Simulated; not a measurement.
# SeRb2Br6, a composed functional: a self-consistent calculation at fixed positions

Program: an electronic-structure code (development build), plane waves with its own PAW datasets. The cell is a known structure type with other elements put in, at an estimated volume. It was generated, and needn't be a real material.

## Input

Lengths are in Å, energies in eV and positions fractional. Keys for the starting density, mixing and convergence are left out.

```yaml
crystal:
  lattice:
    - [0.0, 5.250563, 5.250563]
    - [5.250563, 0.0, 5.250563]
    - [5.250563, 5.250563, 0.0]
  atoms:
    - { symbol: Se, position: [0.0, 0.0, 0.0] }
    - { symbol: Rb, position: [0.25, 0.25, 0.25] }
    - { symbol: Rb, position: [0.75, 0.75, 0.75] }
    - { symbol: Br, position: [0.76, 0.24, 0.24] }
    - { symbol: Br, position: [0.24, 0.76, 0.24] }
    - { symbol: Br, position: [0.24, 0.76, 0.76] }
    - { symbol: Br, position: [0.76, 0.24, 0.76] }
    - { symbol: Br, position: [0.24, 0.24, 0.76] }
    - { symbol: Br, position: [0.76, 0.76, 0.24] }
kpoints:
  mp_grid: { grid: [3, 3, 3], shift: [0.0, 0.0, 0.0] }
magnetization:
  spin_polarized: false
scf:
  occupations: { method: gaussian, width: 0.2893 }
  lower_state_search: "off"
hamiltonian:
  pseudopotentials: { kind: paw }
  xc: { exchange: r2scan, correlation: pbesol }
basis:
  ecutwfc: 500
```

## Result

- Free energy: -28857.0808 eV per cell, -3206.3423 eV per atom (its zero depends on the PAW datasets)
- Energy extrapolated to zero smearing: -28857.0808 eV per cell
- Valence electrons: 76
- k-points at the start of the run: 4
- Spin: not polarised

Electrons near each atom are the smooth valence density's integral over a sphere (radii in Å: Se 1.40, Rb 1.40, Br 1.40). The spheres may overlap, only waves up to 11 Å⁻¹ are summed, and the values aren't ionic charges.

| Atom | Electrons |
|---|---|
| Se 1 | 14.86 |
| Rb 2 | 7.45 |
| Rb 3 | 7.45 |
| Br 4 | 6.11 |
| Br 5 | 6.11 |
| Br 6 | 6.11 |
| Br 7 | 6.11 |
| Br 8 | 6.11 |
| Br 9 | 6.11 |

Long-wave Fourier components of the smooth valence density, as its integral over the cell times exp(-iG·r), in electrons:

| h k l | d, Å | Re | Im |
|---|---|---|---|
| 0 0 1 | 6.063 | 16.3 | 0.00 |
| 0 1 0 | 6.063 | 16.3 | 0.00 |
| 1 0 0 | 6.063 | 16.3 | 0.00 |
| 1 1 1 | 6.063 | 16.3 | 0.00 |
| 0 1 1 | 5.251 | 10.9 | 0.00 |
| 1 0 1 | 5.251 | 10.9 | 0.00 |
| 1 1 0 | 5.251 | 10.9 | 0.00 |
| 0 1 -1 | 3.713 | 14.5 | 0.00 |
| 1 0 -1 | 3.713 | 14.5 | 0.00 |
| 1 1 2 | 3.713 | 14.5 | 0.00 |
| 1 2 1 | 3.713 | 14.5 | 0.00 |
| 1 -1 0 | 3.713 | 14.5 | 0.00 |
| 2 1 1 | 3.713 | 14.5 | 0.00 |
| 0 1 2 | 3.166 | 10.6 | 0.00 |

This state isn't known to be the ground state.
